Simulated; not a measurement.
# V2O2I2, r2SCAN with spin-orbit coupling: a self-consistent calculation at fixed positions

Program: an electronic-structure code (development build), plane waves with its own PAW datasets. The cell is a known structure type with other elements put in, at an estimated volume. It was generated, and needn't be a real material.

## Input

Lengths are in Å, energies in eV and positions fractional. Keys for the starting density, mixing and convergence are left out.

```yaml
crystal:
  lattice:
    - [4.052156, 0.0, 0.0]
    - [0.0, 3.628155, 0.0]
    - [0.0, 0.0, 9.043553]
  atoms:
    - { symbol: V, position: [0.25, 0.25, 0.104] }
    - { symbol: V, position: [0.75, 0.75, 0.896] }
    - { symbol: O, position: [0.25, 0.75, 0.963] }
    - { symbol: O, position: [0.75, 0.25, 0.037] }
    - { symbol: I, position: [0.25, 0.75, 0.328] }
    - { symbol: I, position: [0.75, 0.25, 0.672] }
kpoints:
  mp_grid: { grid: [5, 5, 2], shift: [0.5, 0.0, 0.5] }
magnetization:
  noncollinear: true
  spin_orbit: true
scf:
  occupations: { method: fermi_dirac }
hamiltonian:
  pseudopotentials: { kind: paw_fr }
  xc: r2scan
basis:
  ecutwfc: 500
```

## Result

- Free energy: -22003.4260 eV per cell, -3667.2377 eV per atom (its zero depends on the PAW datasets)
- Energy extrapolated to zero smearing: -22003.2081 eV per cell
- Valence electrons: 72
- k-points at the start of the run: 9
- Spin: spinor wavefunctions, with every site's spin moment under 0.01 μB

Electrons near each atom are the smooth valence density's integral over a sphere (radii in Å: V 1.40, O 0.95, I 1.40). The spheres may overlap, only waves up to 11 Å⁻¹ are summed, and the values aren't ionic charges.

| Atom | Electrons |
|---|---|
| V 1 | 11.96 |
| V 2 | 11.96 |
| O 3 | 5.64 |
| O 4 | 5.64 |
| I 5 | 15.14 |
| I 6 | 15.14 |

Long-wave Fourier components of the smooth valence density, as its integral over the cell times exp(-iG·r), in electrons:

| h k l | d, Å | Re | Im |
|---|---|---|---|
| 0 0 1 | 9.044 | 15.7 | 0.00 |
| 0 0 2 | 4.522 | 0.03 | 0.00 |
| 1 0 1 | 3.698 | -29.9 | 0.00 |
| 1 0 -1 | 3.698 | 29.9 | 0.00 |
| 0 1 1 | 3.367 | 6.63 | 0.00 |
| 0 1 -1 | 3.367 | -6.63 | 0.00 |
| 1 0 2 | 3.018 | 4.87 | 0.00 |
| 1 0 -2 | 3.018 | -4.87 | 0.00 |
| 0 0 3 | 3.014 | 20.8 | 0.00 |
| 0 1 2 | 2.830 | -35.0 | 0.00 |
| 0 1 -2 | 2.830 | 35.0 | 0.00 |
| 1 1 0 | 2.703 | 11.4 | 0.00 |
| 1 -1 0 | 2.703 | -11.4 | 0.00 |
| 1 1 1 | 2.590 | -12.1 | 0.00 |

A later search on this cell and these settings reached a state 415 meV per atom lower, so the state above isn't the ground state.
